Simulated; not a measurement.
# CoSe, PBEsol: a self-consistent calculation at fixed positions

Program: an electronic-structure code (development build), plane waves with its own PAW datasets. The cell is a known structure type with other elements put in, at an estimated volume. It was generated, and needn't be a real material.

## Input

Lengths are in Å, energies in eV and positions fractional. Keys for the starting density, mixing and convergence are left out.

```yaml
crystal:
  lattice:
    - [0.0, 2.93117966, 2.93117966]
    - [2.93117966, 0.0, 2.93117966]
    - [2.93117966, 2.93117966, 0.0]
  atoms:
    - { symbol: Co, position: [0.0, 0.0, 0.0], spin: 3.0 }
    - { symbol: Se, position: [0.25, 0.25, 0.25] }
kpoints:
  mp_grid: { grid: [5, 5, 5], shift: [0.0, 0.0, 0.0] }
magnetization:
  spin_polarized: true
scf:
  occupations: { method: fermi_dirac }
hamiltonian:
  pseudopotentials: { kind: paw }
  xc: pbesol
basis:
  ecutwfc: 420
```

## Result

- Free energy: -10516.4580 eV per cell, -5258.2290 eV per atom (its zero depends on the PAW datasets)
- Energy extrapolated to zero smearing: -10516.4163 eV per cell
- Valence electrons: 33
- k-points at the start of the run: 10
- Spin: collinear
- Total spin moment of the cell: about 2.4 μB

Electrons near each atom are the smooth valence density's integral over a sphere (radii in Å: Co 1.39, Se 1.40). The spheres may overlap, only waves up to 11 Å⁻¹ are summed, and the values aren't ionic charges. The spin moments are the program's own, from other spheres that don't overlap.

| Atom | Electrons | Spin moment, μB |
|---|---|---|
| Co 1 | 16.19 | 2.11 |
| Se 2 | 15.05 | 0.12 |

Long-wave Fourier components of the smooth valence density, as the integral over the cell of the density times exp(-iG·r), in electrons:

| h k l | d, Å | Re | Im |
|---|---|---|---|
| 0 0 1 | 3.385 | 13.2 | -11.7 |
| 0 1 0 | 3.385 | 13.2 | -11.7 |
| 1 0 0 | 3.385 | 13.2 | -11.7 |
| 1 1 1 | 3.385 | 13.2 | 11.7 |
| 0 1 1 | 2.931 | 1.68 | 0.00 |
| 1 0 1 | 2.931 | 1.68 | 0.00 |
| 1 1 0 | 2.931 | 1.68 | 0.00 |
| 0 1 -1 | 2.073 | 17.9 | 0.00 |
| 1 0 -1 | 2.073 | 17.9 | 0.00 |
| 1 1 2 | 2.073 | 17.9 | 0.00 |
| 1 2 1 | 2.073 | 17.9 | 0.00 |
| 1 -1 0 | 2.073 | 17.9 | 0.00 |
| 2 1 1 | 2.073 | 17.9 | 0.00 |
| 0 1 2 | 1.768 | 8.54 | 6.78 |

This state isn't known to be the ground state.
